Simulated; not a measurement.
# La2S2F2, r2SCAN: a self-consistent calculation at fixed positions

Program: an electronic-structure code (development build), plane waves with its own PAW datasets. The cell is strained, with displaced atoms. It was generated, and needn't be a real material.

## Input

Lengths are in Å, energies in eV and positions fractional. Keys for the starting density, mixing and convergence are left out.

```yaml
crystal:
  lattice:
    - [4.13081, -0.00013, 0.0143]
    - [-0.00013, 4.069532, -0.063861]
    - [0.024768, -0.110611, 7.020681]
  atoms:
    - { symbol: La, position: [0.300818, 0.240915, 0.241038] }
    - { symbol: La, position: [0.791305, 0.706822, 0.762999] }
    - { symbol: S, position: [0.239107, 0.292848, 0.638894] }
    - { symbol: S, position: [0.683504, 0.790677, 0.336239] }
    - { symbol: F, position: [0.767193, 0.264379, 0.019353] }
    - { symbol: F, position: [0.248006, 0.728705, 0.017312] }
kpoints:
  mp_grid: { grid: [4, 5, 3], shift: [0.5, 0.5, 0.0] }
magnetization:
  spin_polarized: false
scf:
  occupations: { method: methfessel_paxton, width: 0.0197 }
  lower_state_search: "off"
hamiltonian:
  pseudopotentials: { kind: paw }
  xc: r2scan
basis:
  ecutwfc: 500
```

## Result

- Free energy: -15974.2038 eV per cell, -2662.3673 eV per atom (its zero depends on the PAW datasets)
- Energy extrapolated to zero smearing: -15974.2038 eV per cell
- Valence electrons: 48
- k-points at the start of the run: 30
- Spin: not polarised

Electrons near each atom are the smooth valence density's integral over a sphere (radii in Å: La 1.40, S 1.32, F 0.96). The spheres may overlap, only waves up to 11 Å⁻¹ are summed, and the values aren't ionic charges.

| Atom | Electrons |
|---|---|
| La 1 | 8.21 |
| La 2 | 8.08 |
| S 3 | 5.48 |
| S 4 | 5.52 |
| F 5 | 6.74 |
| F 6 | 6.73 |

Long-wave Fourier components of the smooth valence density, as its integral over the cell times exp(-iG·r), in electrons:

| h k l | d, Å | Re | Im |
|---|---|---|---|
| 0 0 1 | 7.018 | 8.45 | -2.14 |
| 1 0 0 | 4.131 | -0.99 | -0.33 |
| 0 1 0 | 4.068 | -2.73 | -0.23 |
| 1 0 1 | 3.571 | -2.98 | 4.97 |
| 0 1 -1 | 3.568 | 3.34 | 3.54 |
| 1 0 -1 | 3.549 | 5.60 | -3.62 |
| 0 0 2 | 3.509 | -0.63 | -2.79 |
| 0 1 1 | 3.472 | -5.74 | -2.46 |
| 1 1 0 | 2.899 | -1.80 | 0.75 |
| 1 -1 0 | 2.898 | 0.29 | -0.01 |
| 1 -1 1 | 2.705 | -11.0 | 0.34 |
| 0 1 -2 | 2.699 | 4.36 | -1.67 |
| 1 1 -1 | 2.696 | 12.0 | 0.74 |
| 1 0 2 | 2.684 | -3.37 | -1.49 |

This state isn't known to be the ground state.
